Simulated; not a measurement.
# Ca2La2F12, LDA: a self-consistent calculation at fixed positions

Program: an electronic-structure code (development build), plane waves with its own PAW datasets. The cell is a known structure type with other elements put in, at an estimated volume. It was generated, and needn't be a real material.

## Input

Lengths are in Å, energies in eV and positions fractional. Keys for the starting density, mixing and convergence are left out.

```yaml
crystal:
  lattice:
    - [5.38275, 0.0, 0.0]
    - [0.0, 5.38275, 0.0]
    - [0.0, 0.0, 7.876062]
  atoms:
    - { symbol: Ca, position: [0.0, 0.0, 0.5] }
    - { symbol: Ca, position: [0.0, 0.0, 0.0] }
    - { symbol: La, position: [0.5, 0.5, 0.75] }
    - { symbol: La, position: [0.5, 0.5, 0.25] }
    - { symbol: F, position: [0.2103, 0.255, 0.3184] }
    - { symbol: F, position: [0.745, 0.2103, 0.8184] }
    - { symbol: F, position: [0.7897, 0.745, 0.3184] }
    - { symbol: F, position: [0.255, 0.7897, 0.8184] }
    - { symbol: F, position: [0.7897, 0.745, 0.6816] }
    - { symbol: F, position: [0.255, 0.7897, 0.1816] }
    - { symbol: F, position: [0.2103, 0.255, 0.6816] }
    - { symbol: F, position: [0.745, 0.2103, 0.1816] }
    - { symbol: F, position: [0.344, 0.6769, 0.5] }
    - { symbol: F, position: [0.3231, 0.344, 0.0] }
    - { symbol: F, position: [0.656, 0.3231, 0.5] }
    - { symbol: F, position: [0.6769, 0.656, 0.0] }
kpoints:
  mp_grid: { grid: [4, 4, 3], shift: [0.0, 0.0, 0.0] }
magnetization:
  spin_polarized: false
scf:
  occupations: { method: methfessel_paxton, width: 0.0158 }
  lower_state_search: "off"
hamiltonian:
  pseudopotentials: { kind: paw }
  xc: lda
basis:
  ecutwfc: 420
```

## Result

- Free energy: -25241.3589 eV per cell, -1577.5849 eV per atom (its zero depends on the PAW datasets)
- Energy extrapolated to zero smearing: -25241.3583 eV per cell
- Valence electrons: 126
- k-points at the start of the run: 12
- Spin: not polarised

Electrons near each atom are the smooth valence density's integral over a sphere (radii in Å: Ca 1.40, La 1.40, F 0.96). The spheres may overlap, only waves up to 11 Å⁻¹ are summed, and the values aren't ionic charges.

| Atom | Electrons |
|---|---|
| Ca 1 | 8.43 |
| Ca 2 | 8.43 |
| La 3 | 8.69 |
| La 4 | 8.69 |
| F 5 | 6.68 |
| F 6 | 6.68 |
| F 7 | 6.68 |
| F 8 | 6.68 |
| F 9 | 6.68 |
| F 10 | 6.68 |
| F 11 | 6.68 |
| F 12 | 6.68 |
| F 13 | 6.67 |
| F 14 | 6.67 |
| F 15 | 6.67 |
| F 16 | 6.67 |

Long-wave Fourier components of the smooth valence density, as its integral over the cell times exp(-iG·r), in electrons:

| h k l | d, Å | Re | Im |
|---|---|---|---|
| 0 1 0 | 5.383 | -7.12 | 0.00 |
| 1 0 0 | 5.383 | -7.12 | 0.00 |
| 0 1 1 | 4.444 | 1.52 | 0.00 |
| 0 1 -1 | 4.444 | 1.52 | 0.00 |
| 1 0 1 | 4.444 | -1.52 | 0.00 |
| 1 0 -1 | 4.444 | -1.52 | 0.00 |
| 0 0 2 | 3.938 | -5.63 | 0.00 |
| 1 1 0 | 3.806 | 30.0 | 0.00 |
| 1 -1 0 | 3.806 | 30.0 | 0.00 |
| 1 1 1 | 3.427 | 1.49 | 0.00 |
| 1 1 -1 | 3.427 | 1.49 | 0.00 |
| 1 -1 1 | 3.427 | -1.49 | 0.00 |
| 1 -1 -1 | 3.427 | -1.49 | 0.00 |
| 0 1 2 | 3.178 | 6.22 | 0.00 |

This state isn't known to be the ground state.
